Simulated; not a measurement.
# MnO4H2NaAl, PBE: a self-consistent calculation at fixed positions

Program: an electronic-structure code (development build), plane waves with its own PAW datasets. The cell is a stack of two films. It was generated, and needn't be a real material.

## Input

Lengths are in Å, energies in eV and positions fractional. Keys for the starting density, mixing and convergence are left out.

```yaml
crystal:
  lattice:
    - [3.158367, 0.010856, 0.008584]
    - [1.56978, -2.727054, 0.032992]
    - [0.028824, -0.111277, 10.541924]
  atoms:
    - { symbol: Mn, position: [0.227605, 0.484848, 0.32016] }
    - { symbol: O, position: [0.574978, 0.790494, 0.440903] }
    - { symbol: O, position: [0.894443, 0.170827, 0.214536] }
    - { symbol: H, position: [0.55749, 0.815024, 0.053696] }
    - { symbol: H, position: [0.91116, 0.171461, 0.109025] }
    - { symbol: Na, position: [0.803277, 0.066593, 0.869819] }
    - { symbol: Al, position: [0.46975, 0.704118, 0.653431] }
    - { symbol: O, position: [0.091518, 0.426614, 0.7243] }
    - { symbol: O, position: [0.79719, 0.027924, 0.565452] }
kpoints:
  mp_grid: { grid: [7, 7, 2], shift: [0.0, 0.0, 0.5] }
magnetization:
  spin_polarized: false
scf:
  occupations: { method: fermi_dirac }
  lower_state_search: "off"
hamiltonian:
  pseudopotentials: { kind: paw }
  xc: pbe
basis:
  ecutwfc: 420
```

## Result

- Free energy: -8221.0411 eV per cell, -913.4490 eV per atom (its zero depends on the PAW datasets)
- Energy extrapolated to zero smearing: -8220.9113 eV per cell
- Valence electrons: 53
- k-points at the start of the run: 49
- Spin: not polarised

Electrons near each atom are the smooth valence density's integral over a sphere (radii in Å: Mn 1.40, O 0.95, H 0.66, Na 1.40, Al 1.40). The spheres may overlap, only waves up to 11 Å⁻¹ are summed, and the values aren't ionic charges.

| Atom | Electrons |
|---|---|
| Mn 1 | 14.23 |
| O 2 | 5.45 |
| O 3 | 5.66 |
| H 4 | 0.56 |
| H 5 | 0.73 |
| Na 6 | 8.43 |
| Al 7 | 3.09 |
| O 8 | 5.78 |
| O 9 | 5.65 |

Long-wave Fourier components of the smooth valence density, as its integral over the cell times exp(-iG·r), in electrons:

| h k l | d, Å | Re | Im |
|---|---|---|---|
| 0 0 1 | 10.540 | -10.6 | -5.23 |
| 0 0 2 | 5.270 | -10.8 | 10.5 |
| 0 0 3 | 3.513 | 1.94 | 5.94 |
| 1 0 0 | 2.743 | 7.45 | 2.93 |
| 0 1 0 | 2.732 | -0.15 | -5.39 |
| 1 1 0 | 2.726 | 0.86 | 12.7 |
| 0 1 1 | 2.658 | 5.76 | 3.60 |
| 1 0 -1 | 2.658 | 11.9 | 1.93 |
| 1 0 1 | 2.651 | -5.89 | 6.41 |
| 1 1 1 | 2.649 | 6.12 | -3.09 |
| 0 0 4 | 2.635 | -2.59 | -5.24 |
| 0 1 -1 | 2.631 | 3.92 | -12.8 |
| 1 1 -1 | 2.630 | 5.61 | -1.39 |
| 0 1 2 | 2.447 | 8.72 | 4.36 |

This state isn't known to be the ground state.
